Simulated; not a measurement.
# Dy6I4Al4, a composed functional: a self-consistent calculation at fixed positions

Program: an electronic-structure code (development build), plane waves with its own PAW datasets. The cell is a known structure type with other elements put in, at an estimated volume. It was generated, and needn't be a real material.

## Input

Lengths are in Å, energies in eV and positions fractional. Keys for the starting density, mixing and convergence are left out.

```yaml
crystal:
  lattice:
    - [0.0, 4.216415, 0.0]
    - [9.643864, -2.108207, 0.0]
    - [-3.380248, 2.108207, -10.281607]
  atoms:
    - { symbol: Dy, position: [0.46514, 0.62301, 0.69273] }
    - { symbol: Dy, position: [0.53486, 0.37699, 0.30727] }
    - { symbol: Dy, position: [0.24647, 0.69014, 0.1972] }
    - { symbol: Dy, position: [0.75353, 0.30986, 0.8028] }
    - { symbol: Dy, position: [0.16911, 0.94808, 0.60986] }
    - { symbol: Dy, position: [0.83089, 0.05192, 0.39014] }
    - { symbol: I, position: [0.85845, 0.65895, 0.94205] }
    - { symbol: I, position: [0.14155, 0.34105, 0.05795] }
    - { symbol: I, position: [0.57512, 0.98194, 0.8317] }
    - { symbol: I, position: [0.42488, 0.01806, 0.1683] }
    - { symbol: Al, position: [0.66024, 0.73568, 0.4152] }
    - { symbol: Al, position: [0.33976, 0.26432, 0.5848] }
    - { symbol: Al, position: [0.07309, 0.61488, 0.4687] }
    - { symbol: Al, position: [0.92691, 0.38512, 0.5313] }
kpoints:
  mp_grid: { grid: [5, 2, 2], shift: [0.0, 0.5, 0.5] }
magnetization:
  spin_polarized: false
scf:
  occupations: { method: fermi_dirac }
  lower_state_search: "off"
hamiltonian:
  pseudopotentials: { kind: paw }
  xc:
    exchange: { pbe: { weight: 1.0, kappa: 1.09, mu: 0.1282 } }
    correlation: pbesol
basis:
  ecutwfc: 420
```

## Result

- Free energy: -94878.0598 eV per cell, -6777.0043 eV per atom (its zero depends on the PAW datasets)
- Energy extrapolated to zero smearing: -94875.6184 eV per cell
- Valence electrons: 200
- k-points at the start of the run: 10
- Spin: not polarised

Electrons near each atom are the smooth valence density's integral over a sphere (radii in Å: Dy 1.40, I 1.40, Al 1.40). The spheres may overlap, only waves up to 11 Å⁻¹ are summed, and the values aren't ionic charges.

| Atom | Electrons |
|---|---|
| Dy 1 | 17.85 |
| Dy 2 | 17.85 |
| Dy 3 | 17.85 |
| Dy 4 | 17.85 |
| Dy 5 | 17.88 |
| Dy 6 | 17.88 |
| I 7 | 15.12 |
| I 8 | 15.12 |
| I 9 | 15.15 |
| I 10 | 15.15 |
| Al 11 | 2.16 |
| Al 12 | 2.16 |
| Al 13 | 2.24 |
| Al 14 | 2.24 |

Long-wave Fourier components of the smooth valence density, as its integral over the cell times exp(-iG·r), in electrons:

| h k l | d, Å | Re | Im |
|---|---|---|---|
| 0 0 1 | 10.282 | 5.73 | 0.00 |
| 0 1 0 | 9.161 | 4.99 | 0.00 |
| 0 1 -1 | 8.236 | -10.1 | 0.00 |
| 0 1 1 | 5.976 | -26.0 | 0.00 |
| 0 1 -2 | 5.235 | -17.1 | 0.00 |
| 0 0 2 | 5.141 | -33.2 | 0.00 |
| 0 2 -1 | 4.775 | -22.1 | 0.00 |
| 0 2 0 | 4.581 | 15.1 | 0.00 |
| 0 2 -2 | 4.118 | 2.96 | 0.00 |
| 1 0 0 | 4.085 | -19.7 | 0.00 |
| 1 -1 1 | 4.085 | -19.7 | 0.00 |
| 0 1 2 | 3.984 | 27.0 | 0.00 |
| 1 0 1 | 3.976 | -19.3 | 0.00 |
| 1 -1 0 | 3.976 | -19.3 | 0.00 |

This state isn't known to be the ground state.
